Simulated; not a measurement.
# V2Cl2O2, PBE with spin-orbit coupling: a self-consistent calculation at fixed positions

Program: an electronic-structure code (development build), plane waves with its own PAW datasets. The cell matches entry 2106692 of the Crystallography Open Database, at 1.029 times its volume per atom.

## Input

Lengths are in Å, energies in eV and positions fractional. Keys for the starting density, mixing and convergence are left out.

```yaml
crystal:
  lattice:
    - [3.816127, 0.0, 0.0]
    - [0.0, 3.33154, 0.0]
    - [0.0, 0.0, 7.9856]
  atoms:
    - { symbol: V, position: [0.0, 0.5, 0.1148], spin: 2, spin_axis: [0.0, 0.0, 1.0] }
    - { symbol: V, position: [0.5, 0.0, 0.8852], spin: -2, spin_axis: [0.0, 0.0, 1.0] }
    - { symbol: Cl, position: [0.0, 0.0, 0.3279] }
    - { symbol: Cl, position: [0.5, 0.5, 0.6721] }
    - { symbol: O, position: [0.0, 0.0, 0.9542] }
    - { symbol: O, position: [0.5, 0.5, 0.0458] }
kpoints:
  mp_grid: { grid: [5, 5, 3], shift: [0.0, 0.0, 0.5] }
magnetization:
  noncollinear: true
  spin_orbit: true
scf:
  occupations: { method: cold, width: 0.0887 }
hamiltonian:
  pseudopotentials: { kind: paw_fr }
  xc: pbe
basis:
  ecutwfc: 420
```

## Result

- Free energy: -9124.6659 eV per cell, -1520.7777 eV per atom (its zero depends on the PAW datasets)
- Energy extrapolated to zero smearing: -9124.6656 eV per cell
- Valence electrons: 52
- k-points at the start of the run: 75 (the crystal's symmetry wasn't imposed)
- Spin: spinor wavefunctions
- Total spin moment of the cell: about (-4.0, 0.0, 0.0) μB

Electrons near each atom are the smooth valence density's integral over a sphere (radii in Å: V 1.40, Cl 1.28, O 0.95). The spheres may overlap, only waves up to 11 Å⁻¹ are summed, and the values aren't ionic charges. The spin moments are the program's own, under a smooth weight round each atom that overlaps its neighbours', so an atom can show some of a neighbour's spin and they needn't add up to the total.

| Atom | Electrons | Spin moment (x, y, z), μB |
|---|---|---|
| V 1 | 12.49 | -1.71, 0.00, 0.00 |
| V 2 | 12.49 | -1.71, 0.00, 0.00 |
| Cl 3 | 6.25 | -0.03, 0.00, 0.00 |
| Cl 4 | 6.25 | -0.03, 0.00, 0.00 |
| O 5 | 5.74 | -0.27, 0.00, 0.00 |
| O 6 | 5.74 | -0.27, 0.00, 0.00 |

Long-wave Fourier components of the smooth valence density, as its integral over the cell times exp(-iG·r), in electrons:

| h k l | d, Å | Re | Im |
|---|---|---|---|
| 0 0 1 | 7.986 | 23.0 | 0.00 |
| 0 0 2 | 3.993 | 5.73 | 0.00 |
| 1 0 1 | 3.443 | 0.00 | -16.5 |
| 1 0 -1 | 3.443 | 0.00 | 16.5 |
| 0 1 1 | 3.075 | 0.00 | 7.18 |
| 0 1 -1 | 3.075 | 0.00 | -7.18 |
| 1 0 2 | 2.759 | 0.00 | -5.87 |
| 1 0 -2 | 2.759 | 0.00 | 5.87 |
| 0 0 3 | 2.662 | 2.64 | 0.00 |
| 0 1 2 | 2.558 | 0.00 | 23.2 |
| 0 1 -2 | 2.558 | 0.00 | -23.2 |
| 1 1 0 | 2.510 | -1.45 | 0.00 |
| 1 -1 0 | 2.510 | -1.45 | 0.00 |
| 1 1 1 | 2.394 | -5.35 | 0.00 |

This state isn't known to be the ground state.
